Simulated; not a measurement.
# I2Ba2H2, r2SCAN with spin-orbit coupling: a self-consistent calculation at fixed positions

Program: an electronic-structure code (development build), plane waves with its own PAW datasets. The cell is strained, with displaced atoms. It was generated, and needn't be a real material.

## Input

Lengths are in Å, energies in eV and positions fractional. Keys for the starting density, mixing and convergence are left out.

```yaml
crystal:
  lattice:
    - [4.725072, -0.001042, -0.020307]
    - [-0.001042, 4.78811, 0.043515]
    - [-0.03338, 0.071529, 7.710236]
  atoms:
    - { symbol: I, position: [0.270117, 0.223142, 0.668212] }
    - { symbol: I, position: [0.73089, 0.74515, 0.334856] }
    - { symbol: Ba, position: [0.305149, 0.227339, 0.169861] }
    - { symbol: Ba, position: [0.766644, 0.735964, 0.835301] }
    - { symbol: H, position: [0.76318, 0.230717, 0.999959] }
    - { symbol: H, position: [0.22409, 0.739265, 0.995387] }
kpoints:
  mp_grid: { grid: [4, 4, 3], shift: [0.5, 0.0, 0.0] }
magnetization:
  noncollinear: true
  spin_orbit: true
scf:
  occupations: { method: gaussian, width: 0.0142 }
hamiltonian:
  pseudopotentials: { kind: paw_fr }
  xc: r2scan
basis:
  ecutwfc: 500
```

## Result

- Free energy: -26974.4279 eV per cell, -4495.7380 eV per atom (its zero depends on the PAW datasets)
- Energy extrapolated to zero smearing: -26974.4279 eV per cell
- Valence electrons: 56
- k-points at the start of the run: 24
- Spin: spinor wavefunctions, with every site's spin moment under 0.01 μB

Electrons near each atom are the smooth valence density's integral over a sphere (radii in Å: I 1.40, Ba 1.40, H 0.66). The spheres may overlap, only waves up to 11 Å⁻¹ are summed, and the values aren't ionic charges.

| Atom | Electrons |
|---|---|
| I 1 | 15.15 |
| I 2 | 15.17 |
| Ba 3 | 7.33 |
| Ba 4 | 7.32 |
| H 5 | 0.65 |
| H 6 | 0.65 |

Long-wave Fourier components of the smooth valence density, as its integral over the cell times exp(-iG·r), in electrons:

| h k l | d, Å | Re | Im |
|---|---|---|---|
| 0 0 1 | 7.709 | -5.41 | 0.06 |
| 0 1 0 | 4.787 | 2.27 | 0.23 |
| 1 0 0 | 4.725 | -4.53 | 0.34 |
| 0 1 1 | 4.101 | 12.0 | 1.00 |
| 1 0 -1 | 4.044 | -11.7 | -1.87 |
| 0 1 -1 | 4.034 | -13.3 | -1.25 |
| 1 0 1 | 4.013 | 14.1 | 2.01 |
| 0 0 2 | 3.854 | -15.3 | 0.45 |
| 1 -1 0 | 3.364 | 27.6 | -4.84 |
| 1 1 0 | 3.362 | -28.4 | -1.01 |
| 1 -1 -1 | 3.105 | -11.1 | -0.04 |
| 1 1 1 | 3.090 | 8.09 | 1.45 |
| 1 1 -1 | 3.074 | 8.82 | 1.78 |
| 1 -1 1 | 3.062 | -5.91 | -0.08 |

This state isn't known to be the ground state.
